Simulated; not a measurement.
# Na18Al6P12, RPBE: a self-consistent calculation at fixed positions

Program: an electronic-structure code (development build), plane waves with its own PAW datasets. The cell is a slab in vacuum. It was generated, and needn't be a real material.

## Input

Lengths are in Å, energies in eV and positions fractional. Keys for the starting density, mixing and convergence are left out.

```yaml
crystal:
  lattice:
    - [12.120896, 0.0, 0.0]
    - [-1.953277, -6.730061, 0.0]
    - [0.0, 0.0, 22.297866]
  atoms:
    - { symbol: Na, position: [0.989595, 0.500037, 0.005888] }
    - { symbol: Na, position: [0.554634, 0.274089, 0.17378] }
    - { symbol: Na, position: [0.114721, 0.019971, 0.3282] }
    - { symbol: Na, position: [0.778455, 0.404753, 0.093529] }
    - { symbol: Na, position: [0.344021, 0.18322, 0.250205] }
    - { symbol: Na, position: [0.901408, 0.946276, 0.415253] }
    - { symbol: Al, position: [0.988119, 0.017501, 0.01177] }
    - { symbol: Al, position: [0.546159, 0.747842, 0.174527] }
    - { symbol: Al, position: [0.123469, 0.540302, 0.338061] }
    - { symbol: Al, position: [0.78327, 0.891253, 0.083838] }
    - { symbol: Al, position: [0.34042, 0.650683, 0.249128] }
    - { symbol: Al, position: [0.9112, 0.434357, 0.415711] }
    - { symbol: P, position: [0.177004, 0.279571, 0.013422] }
    - { symbol: P, position: [0.734248, 0.044713, 0.182611] }
    - { symbol: P, position: [0.293474, 0.829424, 0.338429] }
    - { symbol: P, position: [0.592626, 0.610528, 0.082651] }
    - { symbol: P, position: [0.165266, 0.37692, 0.241489] }
    - { symbol: P, position: [0.71176, 0.15112, 0.405305] }
    - { symbol: P, position: [0.380471, 0.869685, 0.170316] }
    - { symbol: P, position: [0.956315, 0.666449, 0.328277] }
    - { symbol: P, position: [0.504734, 0.450014, 0.488867] }
    - { symbol: P, position: [0.952067, 0.770574, 0.090673] }
    - { symbol: P, position: [0.519938, 0.548601, 0.269765] }
    - { symbol: P, position: [0.094068, 0.343447, 0.418068] }
    - { symbol: Na, position: [0.316643, 0.463454, 0.113256] }
    - { symbol: Na, position: [0.886107, 0.275366, 0.288997] }
    - { symbol: Na, position: [0.442532, 0.027535, 0.435838] }
    - { symbol: Na, position: [0.01296, 0.173874, 0.131204] }
    - { symbol: Na, position: [0.575589, 0.966454, 0.299838] }
    - { symbol: Na, position: [0.155973, 0.728041, 0.465202] }
    - { symbol: Na, position: [0.240619, 0.918036, 0.062815] }
    - { symbol: Na, position: [0.80557, 0.740707, 0.219272] }
    - { symbol: Na, position: [0.347184, 0.474365, 0.380139] }
    - { symbol: Na, position: [0.530096, 0.948115, 0.023106] }
    - { symbol: Na, position: [0.093792, 0.734651, 0.193035] }
    - { symbol: Na, position: [0.660503, 0.487802, 0.366469] }
kpoints:
  mp_grid: { grid: [2, 3, 1], shift: [0.5, 0.5, 0.0] }
magnetization:
  spin_polarized: false
scf:
  occupations: { method: fermi_dirac, width: 0.0297 }
  lower_state_search: "off"
hamiltonian:
  pseudopotentials: { kind: paw }
  xc: rpbe
basis:
  ecutwfc: 420
```

## Result

- Free energy: -39161.0186 eV per cell, -1087.8061 eV per atom (its zero depends on the PAW datasets)
- Energy extrapolated to zero smearing: -39160.9836 eV per cell
- Valence electrons: 240
- k-points at the start of the run: 3
- Spin: not polarised

Electrons near each atom are the smooth valence density's integral over a sphere (radii in Å: Na 1.40, Al 1.40, P 1.39). The spheres may overlap, only waves up to 11 Å⁻¹ are summed, and the values aren't ionic charges.

| Atom | Electrons |
|---|---|
| Na 1 | 8.21 |
| Na 2 | 8.26 |
| Na 3 | 8.32 |
| Na 4 | 8.25 |
| Na 5 | 8.30 |
| Na 6 | 8.21 |
| Al 7 | 1.90 |
| Al 8 | 2.15 |
| Al 9 | 2.34 |
| Al 10 | 1.93 |
| Al 11 | 2.24 |
| Al 12 | 1.90 |
| P 13 | 4.20 |
| P 14 | 4.37 |
| P 15 | 4.49 |
| P 16 | 4.40 |
| P 17 | 4.44 |
| P 18 | 4.17 |
| P 19 | 4.58 |
| P 20 | 4.49 |
| P 21 | 3.92 |
| P 22 | 4.54 |
| P 23 | 4.46 |
| P 24 | 4.54 |
| Na 25 | 8.21 |
| Na 26 | 8.25 |
| Na 27 | 8.19 |
| Na 28 | 8.26 |
| Na 29 | 8.23 |
| Na 30 | 8.19 |
| Na 31 | 8.19 |
| Na 32 | 8.26 |
| Na 33 | 8.25 |
| Na 34 | 8.12 |
| Na 35 | 8.20 |
| Na 36 | 8.25 |

Long-wave Fourier components of the smooth valence density, as the integral over the cell of the density times exp(-iG·r), in electrons:

| h k l | d, Å | Re | Im |
|---|---|---|---|
| 0 0 1 | 22.298 | 10.7 | -153 |
| 1 0 0 | 11.640 | 4.98 | -11.1 |
| 0 0 2 | 11.149 | -5.12 | 1.62 |
| 1 0 1 | 10.319 | 3.62 | 4.13 |
| 1 0 -1 | 10.319 | 10.4 | 3.15 |
| 1 0 2 | 8.052 | 10.9 | -4.25 |
| 1 0 -2 | 8.052 | 3.75 | -8.34 |
| 0 0 3 | 7.433 | 13.3 | -44.9 |
| 0 1 0 | 6.730 | 0.40 | -0.14 |
| 1 -1 0 | 6.690 | -9.13 | -7.12 |
| 0 1 1 | 6.443 | -3.29 | -2.29 |
| 0 1 -1 | 6.443 | 0.76 | 1.41 |
| 1 -1 1 | 6.408 | -8.41 | 1.60 |
| 1 -1 -1 | 6.408 | 2.21 | 4.06 |

This state isn't known to be the ground state.
